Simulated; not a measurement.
# Pb2Mn4Eu4, PBE +U: a self-consistent calculation at fixed positions

Program: an electronic-structure code (development build), plane waves with its own PAW datasets. The cell is a known structure type with other elements put in, at an estimated volume. It was generated, and needn't be a real material.

## Input

Lengths are in Å, energies in eV and positions fractional. Keys for the starting density, mixing and convergence are left out.

```yaml
crystal:
  lattice:
    - [8.00892859, 0.0, 0.0]
    - [0.0, 8.00892859, 0.0]
    - [0.0, 0.0, 3.9002037]
  atoms:
    - { symbol: Pb, position: [0.0, 0.0, 0.0] }
    - { symbol: Pb, position: [0.5, 0.5, 0.0] }
    - { symbol: Mn, position: [0.377, 0.877, 0.0] }
    - { symbol: Mn, position: [0.123, 0.377, 0.0] }
    - { symbol: Mn, position: [0.623, 0.123, 0.0] }
    - { symbol: Mn, position: [0.877, 0.623, 0.0] }
    - { symbol: Eu, position: [0.1763, 0.6763, 0.5] }
    - { symbol: Eu, position: [0.3237, 0.1763, 0.5] }
    - { symbol: Eu, position: [0.8237, 0.3237, 0.5] }
    - { symbol: Eu, position: [0.6763, 0.8237, 0.5] }
kpoints:
  mp_grid: { grid: [3, 3, 5], shift: [0.5, 0.5, 0.0] }
magnetization:
  spin_polarized: true
scf:
  occupations: { method: fermi_dirac }
hamiltonian:
  pseudopotentials: { kind: paw }
  xc: pbe
  hubbard:
    projectors: all-electron-ortho-atomic
    sites:
      - { species: Eu, l: f, u_eff: 5.56 }
      - { species: Mn, l: d, u_eff: 3.87 }
basis:
  ecutwfc: 420
```

## Result

- Free energy: -74465.5890 eV per cell, -7446.5589 eV per atom (its zero depends on the PAW datasets)
- Energy extrapolated to zero smearing: -74465.4603 eV per cell
- Valence electrons: 156
- k-points at the start of the run: 23 (the crystal's symmetry wasn't imposed)
- Spin: collinear
- Total spin moment of the cell: about 12.0 μB

Electrons near each atom are the smooth valence density's integral over a sphere (radii in Å: Pb 1.40, Mn 1.40, Eu 1.40). The spheres may overlap, only waves up to 11 Å⁻¹ are summed, and the values aren't ionic charges. The spin moments are the program's own, from other spheres that don't overlap.

| Atom | Electrons | Spin moment, μB |
|---|---|---|
| Pb 1 | 12.09 | 0.06 |
| Pb 2 | 12.09 | 0.06 |
| Mn 3 | 14.01 | -4.30 |
| Mn 4 | 14.01 | -4.30 |
| Mn 5 | 14.01 | -4.30 |
| Mn 6 | 14.01 | -4.30 |
| Eu 7 | 14.98 | 6.95 |
| Eu 8 | 14.98 | 6.95 |
| Eu 9 | 14.98 | 6.95 |
| Eu 10 | 14.98 | 6.95 |

Long-wave Fourier components of the smooth valence density, as its integral over the cell times exp(-iG·r), in electrons:

| h k l | d, Å | Re | Im |
|---|---|---|---|
| 1 1 0 | 5.663 | -15.5 | 0.00 |
| 1 -1 0 | 5.663 | -15.5 | 0.00 |
| 0 2 0 | 4.005 | -8.37 | 0.00 |
| 2 0 0 | 4.005 | -8.37 | 0.00 |
| 0 0 1 | 3.900 | 18.6 | 0.00 |
| 1 2 0 | 3.582 | -0.50 | 0.00 |
| 1 -2 0 | 3.582 | 0.50 | 0.00 |
| 2 1 0 | 3.582 | 0.50 | 0.00 |
| 2 -1 0 | 3.582 | -0.50 | 0.00 |
| 1 1 1 | 3.212 | 2.36 | 0.00 |
| 1 1 -1 | 3.212 | 2.36 | 0.00 |
| 1 -1 1 | 3.212 | 2.36 | 0.00 |
| 1 -1 -1 | 3.212 | 2.36 | 0.00 |
| 2 2 0 | 2.832 | 27.6 | 0.00 |

This state isn't known to be the ground state.
